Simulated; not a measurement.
# Ti5Se8Tl, PBE: a self-consistent calculation at fixed positions

Program: an electronic-structure code (development build), plane waves with its own PAW datasets. The cell is a crystal's, with a point defect. It was generated, and needn't be a real material. It carries a charge of -1 e.

## Input

Lengths are in Å, energies in eV and positions fractional. Keys for the starting density, mixing and convergence are left out.

```yaml
crystal:
  lattice:
    - [-0.006494, 3.541854, 0.007683]
    - [9.445933, -1.787938, -0.098283]
    - [2.325259, -0.022962, -8.880261]
  atoms:
    - { symbol: Ti, position: [0.150561, 0.310359, 0.503052] }
    - { symbol: Se, position: [0.854283, 0.692152, 0.49795] }
    - { symbol: Ti, position: [0.785124, 0.58357, 0.851112] }
    - { symbol: Ti, position: [0.209753, 0.421309, 0.147412] }
    - { symbol: Ti, position: [0.671273, 0.320208, 0.998083] }
    - { symbol: Se, position: [0.341529, 0.679601, 0.003757] }
    - { symbol: Se, position: [0.920134, 0.850508, 0.675099] }
    - { symbol: Se, position: [0.056648, 0.147769, 0.326299] }
    - { symbol: Ti, position: [0.487951, 0.003159, 0.495225] }
    - { symbol: Se, position: [0.261331, 0.512603, 0.66002] }
    - { symbol: Se, position: [0.745484, 0.480809, 0.340059] }
    - { symbol: Se, position: [0.595779, 0.165635, 0.685768] }
    - { symbol: Se, position: [0.397713, 0.829083, 0.319615] }
    - { symbol: Tl, position: [0.997127, 0.003481, 0.996381] }
kpoints:
  mp_grid: { grid: [5, 2, 2], shift: [0.0, 0.0, 0.0] }
magnetization:
  spin_polarized: false
scf:
  occupations: { method: fermi_dirac, width: 0.0244 }
  lower_state_search: "off"
hamiltonian:
  pseudopotentials: { kind: paw }
  xc: pbe
total_charge: -1
basis:
  ecutwfc: 420
```

## Result

- Free energy: -67690.2598 eV per cell, -4835.0186 eV per atom (its zero depends on the PAW datasets)
- Energy extrapolated to zero smearing: -67690.2465 eV per cell
- Valence electrons: 202
- k-points at the start of the run: 12
- Spin: not polarised

Electrons near each atom are the smooth valence density's integral over a sphere (radii in Å: Ti 1.40, Se 1.40, Tl 1.40). The spheres may overlap, only waves up to 11 Å⁻¹ are summed, and the values aren't ionic charges.

| Atom | Electrons |
|---|---|
| Ti 1 | 11.05 |
| Se 2 | 15.16 |
| Ti 3 | 11.05 |
| Ti 4 | 11.11 |
| Ti 5 | 10.88 |
| Se 6 | 15.17 |
| Se 7 | 15.19 |
| Se 8 | 15.24 |
| Ti 9 | 11.10 |
| Se 10 | 15.15 |
| Se 11 | 15.19 |
| Se 12 | 15.14 |
| Se 13 | 15.09 |
| Tl 14 | 11.18 |

Long-wave Fourier components of the smooth valence density, as the integral over the cell of the density times exp(-iG·r), in electrons:

| h k l | d, Å | Re | Im |
|---|---|---|---|
| 0 1 0 | 9.111 | -14.6 | 6.89 |
| 0 0 1 | 8.857 | -28.3 | 0.03 |
| 0 1 1 | 7.397 | -18.5 | 0.42 |
| 0 1 -1 | 5.651 | -3.00 | -0.50 |
| 0 2 1 | 4.569 | 18.6 | -1.19 |
| 0 2 0 | 4.555 | 2.29 | -5.83 |
| 0 1 2 | 4.472 | -7.20 | 8.69 |
| 0 0 2 | 4.428 | 14.0 | 1.20 |
| 0 2 2 | 3.698 | 1.21 | -5.44 |
| 0 2 -1 | 3.677 | -10.4 | -1.43 |
| 0 1 -2 | 3.626 | 3.77 | 5.47 |
| 1 -1 0 | 3.478 | 1.62 | 1.42 |
| 1 0 0 | 3.475 | 6.22 | 0.74 |
| 1 -1 -1 | 3.299 | -14.5 | 4.73 |

This state isn't known to be the ground state.
